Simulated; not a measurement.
# O6Tl6F2C2, a composed functional: a self-consistent calculation at fixed positions

Program: an electronic-structure code (development build), plane waves with its own PAW datasets. The cell is a slab in vacuum. It was generated, and needn't be a real material.

## Input

Lengths are in Å, energies in eV and positions fractional. Keys for the starting density, mixing and convergence are left out.

```yaml
crystal:
  lattice:
    - [6.12771, 0.0, 0.0]
    - [0.030359, -12.96213, 0.0]
    - [0.0, 0.0, 20.25441225]
  atoms:
    - { symbol: O, position: [0.251731, 0.591397, 0.43833865] }
    - { symbol: O, position: [0.750904, 0.911979, 0.56082762] }
    - { symbol: O, position: [0.256017, 0.494416, 0.52464981] }
    - { symbol: O, position: [0.751313, 0.007418, 0.47206385] }
    - { symbol: O, position: [0.248186, 0.660856, 0.53779213] }
    - { symbol: O, position: [0.750854, 0.843143, 0.45927386] }
    - { symbol: Tl, position: [0.245024, 0.082854, 0.47046852] }
    - { symbol: Tl, position: [0.749474, 0.425315, 0.52836896] }
    - { symbol: Tl, position: [0.248094, 0.796115, 0.42155311] }
    - { symbol: Tl, position: [0.749301, 0.706084, 0.57234347] }
    - { symbol: F, position: [0.002932, 0.25169, 0.49642816] }
    - { symbol: F, position: [0.494243, 0.247784, 0.49621555] }
    - { symbol: C, position: [0.242865, 0.577934, 0.49936977] }
    - { symbol: C, position: [0.751421, 0.92311, 0.49611456] }
    - { symbol: Tl, position: [0.247365, 0.377832, 0.41966165] }
    - { symbol: Tl, position: [0.747469, 0.125805, 0.58033835] }
kpoints:
  mp_grid: { grid: [3, 2, 1], shift: [0.0, 0.5, 0.0] }
magnetization:
  spin_polarized: false
scf:
  occupations: { method: fermi_dirac }
  lower_state_search: "off"
hamiltonian:
  pseudopotentials: { kind: paw }
  xc: { exchange: pbe, correlation: lyp }
efield:
  axis: 3
  dipole_correction: true
basis:
  ecutwfc: 420
```

## Result

- Free energy: -74103.7125 eV per cell, -4631.4820 eV per atom (its zero depends on the PAW datasets)
- Energy extrapolated to zero smearing: -74103.7106 eV per cell
- Valence electrons: 136
- k-points at the start of the run: 3
- Spin: not polarised

Electrons near each atom are the smooth valence density's integral over a sphere (radii in Å: O 0.95, Tl 1.40, F 0.96, C 1.06). The spheres may overlap, only waves up to 11 Å⁻¹ are summed, and the values aren't ionic charges.

| Atom | Electrons |
|---|---|
| O 1 | 5.97 |
| O 2 | 5.85 |
| O 3 | 6.05 |
| O 4 | 6.05 |
| O 5 | 5.83 |
| O 6 | 5.90 |
| Tl 7 | 11.06 |
| Tl 8 | 11.04 |
| Tl 9 | 11.06 |
| Tl 10 | 11.07 |
| F 11 | 6.60 |
| F 12 | 6.60 |
| C 13 | 6.36 |
| C 14 | 6.29 |
| Tl 15 | 11.10 |
| Tl 16 | 11.08 |

Long-wave Fourier components of the smooth valence density, as its integral over the cell times exp(-iG·r), in electrons:

| h k l | d, Å | Re | Im |
|---|---|---|---|
| 0 0 1 | 20.254 | -127 | -1.22 |
| 0 1 0 | 12.962 | -0.09 | 0.25 |
| 0 1 1 | 10.918 | 0.31 | 2.36 |
| 0 1 -1 | 10.918 | 0.05 | -0.79 |
| 0 0 2 | 10.127 | 101 | 2.02 |
| 0 1 2 | 7.980 | -0.37 | -5.06 |
| 0 1 -2 | 7.980 | -0.47 | -2.32 |
| 0 0 3 | 6.752 | -67.2 | -2.20 |
| 0 2 0 | 6.481 | -4.56 | -0.55 |
| 0 2 1 | 6.173 | 14.2 | 0.97 |
| 0 2 -1 | 6.173 | -7.92 | 0.35 |
| 1 0 0 | 6.128 | 0.46 | -0.39 |
| 0 1 3 | 5.988 | 0.03 | 6.32 |
| 0 1 -3 | 5.988 | 1.41 | 9.38 |

This state isn't known to be the ground state.
